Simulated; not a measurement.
# Ba3Se3Na3, r2SCAN: a self-consistent calculation at fixed positions

Program: an electronic-structure code (development build), plane waves with its own PAW datasets. The cell is a known structure type with other elements put in, then strained and with its atoms displaced. It was generated, and needn't be a real material.

## Input

Lengths are in Å, energies in eV and positions fractional. Keys for the starting density, mixing and convergence are left out.

```yaml
crystal:
  lattice:
    - [4.150188, 7.213815, 0.023044]
    - [-4.136036, 7.205645, 0.023766]
    - [-0.000425, 0.015916, 4.769679]
  atoms:
    - { symbol: Ba, position: [0.563639, 0.416965, 0.537278] }
    - { symbol: Ba, position: [0.408286, 0.023059, 0.511301] }
    - { symbol: Ba, position: [0.95355, 0.621392, 0.46259] }
    - { symbol: Se, position: [0.334431, 0.321347, 0.052853] }
    - { symbol: Se, position: [0.628074, 0.714444, 0.950407] }
    - { symbol: Na, position: [0.25833, 0.773746, 0.983965] }
    - { symbol: Na, position: [0.732707, 0.047397, 0.074832] }
    - { symbol: Na, position: [0.006938, 0.237471, 0.9871] }
    - { symbol: Se, position: [0.998157, 0.967481, 0.516828] }
kpoints:
  mp_grid: { grid: [3, 3, 4], shift: [0.0, 0.5, 0.0] }
magnetization:
  spin_polarized: false
scf:
  occupations: { method: cold, width: 0.0512 }
  lower_state_search: "off"
hamiltonian:
  pseudopotentials: { kind: paw }
  xc: r2scan
basis:
  ecutwfc: 500
```

## Result

- Free energy: -38803.7986 eV per cell, -4311.5332 eV per atom (its zero depends on the PAW datasets)
- Energy extrapolated to zero smearing: -38803.7988 eV per cell
- Valence electrons: 105
- k-points at the start of the run: 19
- Spin: not polarised

Electrons near each atom are the smooth valence density's integral over a sphere (radii in Å: Ba 1.40, Se 1.40, Na 1.40). The spheres may overlap, only waves up to 11 Å⁻¹ are summed, and the values aren't ionic charges.

| Atom | Electrons |
|---|---|
| Ba 1 | 7.37 |
| Ba 2 | 7.41 |
| Ba 3 | 7.37 |
| Se 4 | 15.06 |
| Se 5 | 15.06 |
| Na 6 | 8.27 |
| Na 7 | 8.30 |
| Na 8 | 8.27 |
| Se 9 | 15.01 |

Long-wave Fourier components of the smooth valence density, as its integral over the cell times exp(-iG·r), in electrons:

| h k l | d, Å | Re | Im |
|---|---|---|---|
| 1 1 0 | 7.210 | 1.62 | 2.51 |
| 1 0 0 | 7.191 | -2.37 | -1.23 |
| 0 1 0 | 7.178 | 9.95 | 1.92 |
| 0 0 1 | 4.770 | 16.4 | -0.47 |
| 2 1 0 | 4.161 | 21.7 | -0.86 |
| 1 2 0 | 4.154 | 28.0 | 5.56 |
| 1 -1 0 | 4.143 | 24.0 | 4.15 |
| 1 1 1 | 3.990 | -2.00 | -2.42 |
| 1 0 1 | 3.980 | -19.4 | -4.35 |
| 0 1 1 | 3.979 | -17.3 | -4.38 |
| 1 0 -1 | 3.969 | -14.8 | -2.55 |
| 0 1 -1 | 3.966 | -2.18 | -3.28 |
| 1 1 -1 | 3.966 | -24.1 | -9.44 |
| 2 2 0 | 3.605 | 4.47 | 5.30 |

This state isn't known to be the ground state.
